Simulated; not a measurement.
# ZnTi, HSE06: a self-consistent calculation at fixed positions

Program: an electronic-structure code (development build), plane waves with its own PAW datasets. The cell is a known structure type with other elements put in, at an estimated volume. It was generated, and needn't be a real material.

## Input

Lengths are in Å, energies in eV and positions fractional. Keys for the starting density, mixing and convergence are left out.

```yaml
crystal:
  lattice:
    - [3.282175, 0.0, 0.0]
    - [0.0, 3.282175, 0.0]
    - [0.0, 0.0, 3.282175]
  atoms:
    - { symbol: Zn, position: [0.0, 0.0, 0.0] }
    - { symbol: Ti, position: [0.5, 0.5, 0.5], spin: 1.0 }
kpoints:
  mp_grid: { grid: [3, 3, 3], shift: [0, 0, 0] }
magnetization:
  spin_polarized: true
scf:
  occupations: { method: gaussian, width: 0.2714 }
hamiltonian:
  pseudopotentials: { kind: paw }
  xc: hse06
basis:
  ecutwfc: 420
```

## Result

The hybrid ran on the mesh above. Its free energy and density were then corrected to a 6×6×6 mesh, by adding the change that a PBE run showed between the two meshes.

- Free energy: -5818.1117 eV per cell, -2909.0558 eV per atom (its zero depends on the PAW datasets)
- Valence electrons: 24
- k-points at the start of the run: 4
- Spin: collinear, with every site's spin moment under 0.01 μB

Electrons near each atom are the smooth valence density's integral over a sphere (radii in Å: Zn 1.40, Ti 1.40). The spheres may overlap, only waves up to 11 Å⁻¹ are summed, and the values aren't ionic charges.

| Atom | Electrons |
|---|---|
| Zn 1 | 11.36 |
| Ti 2 | 10.50 |

Long-wave Fourier components of the smooth valence density, as its integral over the cell times exp(-iG·r), in electrons:

| h k l | d, Å | Re | Im |
|---|---|---|---|
| 0 0 1 | 3.282 | 1.20 | 0.00 |
| 0 1 0 | 3.282 | 1.20 | 0.00 |
| 1 0 0 | 3.282 | 1.20 | 0.00 |
| 0 1 1 | 2.321 | 12.8 | 0.00 |
| 0 1 -1 | 2.321 | 12.8 | 0.00 |
| 1 0 1 | 2.321 | 12.8 | 0.00 |
| 1 0 -1 | 2.321 | 12.8 | 0.00 |
| 1 1 0 | 2.321 | 12.8 | 0.00 |
| 1 -1 0 | 2.321 | 12.8 | 0.00 |
| 1 1 1 | 1.895 | 1.61 | 0.00 |
| 1 1 -1 | 1.895 | 1.61 | 0.00 |
| 1 -1 1 | 1.895 | 1.61 | 0.00 |
| 1 -1 -1 | 1.895 | 1.61 | 0.00 |
| 0 0 2 | 1.641 | 9.05 | 0.00 |

This state isn't known to be the ground state.
